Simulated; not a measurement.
# Fe4Si2O8, r2SCAN: a self-consistent calculation at fixed positions

Program: an electronic-structure code (development build), plane waves with its own PAW datasets. The cell is a known structure type with other elements put in, at an estimated volume. It was generated, and needn't be a real material.

## Input

Lengths are in Å, energies in eV and positions fractional. Keys for the starting density, mixing and convergence are left out.

```yaml
crystal:
  lattice:
    - [0.0, 4.04026284, 4.04026284]
    - [4.04026284, 0.0, 4.04026284]
    - [4.04026284, 4.04026284, 0.0]
  atoms:
    - { symbol: Fe, position: [0.625, 0.625, 0.625] }
    - { symbol: Fe, position: [0.125, 0.625, 0.625] }
    - { symbol: Fe, position: [0.625, 0.625, 0.125] }
    - { symbol: Fe, position: [0.625, 0.125, 0.625] }
    - { symbol: Si, position: [0.0, 0.0, 0.0] }
    - { symbol: Si, position: [0.25, 0.25, 0.25] }
    - { symbol: O, position: [0.3687, 0.3687, 0.3687] }
    - { symbol: O, position: [0.3561, 0.8813, 0.8813] }
    - { symbol: O, position: [0.3687, 0.3687, 0.8939] }
    - { symbol: O, position: [0.8813, 0.3561, 0.8813] }
    - { symbol: O, position: [0.8939, 0.3687, 0.3687] }
    - { symbol: O, position: [0.8813, 0.8813, 0.8813] }
    - { symbol: O, position: [0.3687, 0.8939, 0.3687] }
    - { symbol: O, position: [0.8813, 0.8813, 0.3561] }
kpoints:
  mp_grid: { grid: [4, 4, 4], shift: [0.0, 0.0, 0.0] }
magnetization:
  spin_polarized: false
scf:
  occupations: { method: fermi_dirac }
  lower_state_search: "off"
hamiltonian:
  pseudopotentials: { kind: paw }
  xc: r2scan
basis:
  ecutwfc: 500
```

## Result

- Free energy: -23772.5081 eV per cell, -1698.0363 eV per atom (its zero depends on the PAW datasets)
- Energy extrapolated to zero smearing: -23772.5046 eV per cell
- Valence electrons: 120
- k-points at the start of the run: 8
- Spin: not polarised

Electrons near each atom are the smooth valence density's integral over a sphere (radii in Å: Fe 1.40, Si 1.40, O 0.95). The spheres may overlap, only waves up to 11 Å⁻¹ are summed, and the values aren't ionic charges.

| Atom | Electrons |
|---|---|
| Fe 1 | 15.88 |
| Fe 2 | 15.88 |
| Fe 3 | 15.88 |
| Fe 4 | 15.88 |
| Si 5 | 6.63 |
| Si 6 | 6.63 |
| O 7 | 5.87 |
| O 8 | 5.87 |
| O 9 | 5.87 |
| O 10 | 5.87 |
| O 11 | 5.87 |
| O 12 | 5.87 |
| O 13 | 5.87 |
| O 14 | 5.87 |

Long-wave Fourier components of the smooth valence density, as its integral over the cell times exp(-iG·r), in electrons:

| h k l | d, Å | Re | Im |
|---|---|---|---|
| 0 0 1 | 4.665 | -15.4 | 15.4 |
| 0 1 0 | 4.665 | -15.4 | 15.4 |
| 1 0 0 | 4.665 | -15.4 | 15.4 |
| 1 1 1 | 4.665 | -15.4 | -15.4 |
| 0 1 -1 | 2.857 | 1.72 | 0.00 |
| 1 0 -1 | 2.857 | 1.72 | 0.00 |
| 1 1 2 | 2.857 | 1.72 | 0.00 |
| 1 -1 0 | 2.857 | 1.72 | 0.00 |
| 1 2 1 | 2.857 | 1.72 | 0.00 |
| 2 1 1 | 2.857 | 1.72 | 0.00 |
| 0 1 2 | 2.436 | 15.0 | 15.0 |
| 0 2 1 | 2.436 | 15.0 | 15.0 |
| 1 0 2 | 2.436 | 15.0 | 15.0 |
| 1 1 -1 | 2.436 | 15.0 | -15.0 |

This state isn't known to be the ground state.
